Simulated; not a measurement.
# I4Tl2Ag2, r2SCAN: a self-consistent calculation at fixed positions

Program: an electronic-structure code (development build), plane waves with its own PAW datasets. The cell is a known structure type with other elements put in, at an estimated volume, with no exact symmetry. It was generated, and needn't be a real material.

## Input

Lengths are in Å, energies in eV and positions fractional. Keys for the starting density, mixing and convergence are left out.

```yaml
crystal:
  lattice:
    - [-4.18336338, 4.15338465, 3.84323199]
    - [4.14072439, -4.15198392, 3.79528213]
    - [4.26865923, 4.23727977, -3.84170708]
  atoms:
    - { symbol: I, position: [0.720583, 0.202803, 0.899969] }
    - { symbol: I, position: [0.178019, 0.309783, 0.508071] }
    - { symbol: I, position: [0.314977, 0.830946, 0.135018] }
    - { symbol: I, position: [0.805237, 0.680724, 0.47076] }
    - { symbol: Tl, position: [0.266438, 0.277937, 0.013543] }
    - { symbol: Tl, position: [0.756287, 0.747992, 0.990699] }
    - { symbol: Ag, position: [0.238091, 0.721734, 0.501199] }
    - { symbol: Ag, position: [0.780437, 0.262294, 0.520106] }
kpoints:
  mp_grid: { grid: [3, 3, 3], shift: [0.0, 0.5, 0.0] }
magnetization:
  spin_polarized: false
scf:
  occupations: { method: fermi_dirac }
  lower_state_search: "off"
hamiltonian:
  pseudopotentials: { kind: paw }
  xc: r2scan
basis:
  ecutwfc: 500
```

## Result

- Free energy: -68241.1416 eV per cell, -8530.1427 eV per atom (its zero depends on the PAW datasets)
- Energy extrapolated to zero smearing: -68241.1416 eV per cell
- Valence electrons: 132
- k-points at the start of the run: 14
- Spin: not polarised

Electrons near each atom are the smooth valence density's integral over a sphere (radii in Å: I 1.40, Tl 1.40, Ag 1.40). The spheres may overlap, only waves up to 11 Å⁻¹ are summed, and the values aren't ionic charges.

| Atom | Electrons |
|---|---|
| I 1 | 15.09 |
| I 2 | 15.14 |
| I 3 | 15.09 |
| I 4 | 15.10 |
| Tl 5 | 11.15 |
| Tl 6 | 11.14 |
| Ag 7 | 17.91 |
| Ag 8 | 17.93 |

Long-wave Fourier components of the smooth valence density, as its integral over the cell times exp(-iG·r), in electrons:

| h k l | d, Å | Re | Im |
|---|---|---|---|
| 0 0 1 | 6.000 | -19.8 | -2.34 |
| 1 -1 0 | 5.879 | -21.1 | 4.48 |
| 1 0 -1 | 5.685 | -3.54 | 0.08 |
| 1 0 0 | 5.649 | 6.58 | 1.35 |
| 0 1 -1 | 5.646 | 0.47 | -0.06 |
| 0 1 0 | 5.622 | -6.32 | -1.58 |
| 1 -1 -1 | 4.204 | 16.1 | -1.94 |
| 1 -1 1 | 4.195 | 7.88 | -4.72 |
| 1 1 -1 | 3.819 | 2.74 | -1.55 |
| 1 0 -2 | 3.408 | 35.9 | 1.13 |
| 0 1 -2 | 3.397 | -22.8 | -1.92 |
| 1 0 1 | 3.385 | -31.7 | 4.24 |
| 0 1 1 | 3.381 | 33.4 | -3.11 |
| 2 -1 -1 | 3.364 | -29.3 | -0.40 |

This state isn't known to be the ground state.
